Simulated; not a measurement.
# Al2, r2SCAN: a self-consistent calculation at fixed positions

Program: an electronic-structure code (development build), plane waves with its own PAW datasets. The system is an isolated atom, molecule or cluster in a periodic box.

## Input

Lengths are in Å, energies in eV and positions fractional. Keys for the starting density, mixing and convergence are left out.

```yaml
crystal:
  lattice:
    - [10.601908, 0.0, 0.0]
    - [0.0, 8.757302, 0.0]
    - [0.0, 0.0, 12.5206]
  atoms:
    - { symbol: Al, position: [0.071432, 0.936457, 0.383007] }
    - { symbol: Al, position: [0.246689, 0.921783, 0.519167] }
kpoints:
  mp_grid: { grid: [1, 1, 1], shift: [0.0, 0.0, 0.0] }
magnetization:
  spin_polarized: false
scf:
  occupations: { method: fermi_dirac }
  lower_state_search: "off"
hamiltonian:
  pseudopotentials: { kind: paw }
  xc: r2scan
basis:
  ecutwfc: 500
```

## Result

- Free energy: -1074.8095 eV per cell, -537.4047 eV per atom (its zero depends on the PAW datasets)
- Energy extrapolated to zero smearing: -1074.6239 eV per cell
- Valence electrons: 6
- k-points at the start of the run: 1
- Spin: not polarised

Electrons near each atom are the smooth valence density's integral over a sphere (radii in Å: Al 1.40). The spheres may overlap, only waves up to 11 Å⁻¹ are summed, and the values aren't ionic charges.

| Atom | Electrons |
|---|---|
| Al 1 | 1.66 |
| Al 2 | 1.66 |

Long-wave Fourier components of the smooth valence density, as its integral over the cell times exp(-iG·r), in electrons:

| h k l | d, Å | Re | Im |
|---|---|---|---|
| 0 0 1 | 12.521 | -4.69 | -1.49 |
| 1 0 0 | 10.602 | 2.40 | -3.73 |
| 0 1 0 | 8.757 | 4.36 | 2.08 |
| 1 0 1 | 8.091 | -2.07 | 1.72 |
| 1 0 -1 | 8.091 | -1.20 | 4.44 |
| 0 1 1 | 7.176 | -2.95 | -2.77 |
| 0 1 -1 | 7.176 | -3.85 | -0.54 |
| 1 1 0 | 6.752 | 3.12 | -1.93 |
| 1 -1 0 | 6.752 | 0.44 | -3.45 |
| 0 0 2 | 6.260 | 2.14 | 1.51 |
| 1 1 1 | 5.943 | -2.24 | 0.56 |
| 1 1 -1 | 5.943 | -2.44 | 2.84 |
| 1 -1 1 | 5.943 | -0.85 | 1.85 |
| 1 -1 -1 | 5.943 | 0.67 | 3.64 |

This state isn't known to be the ground state.
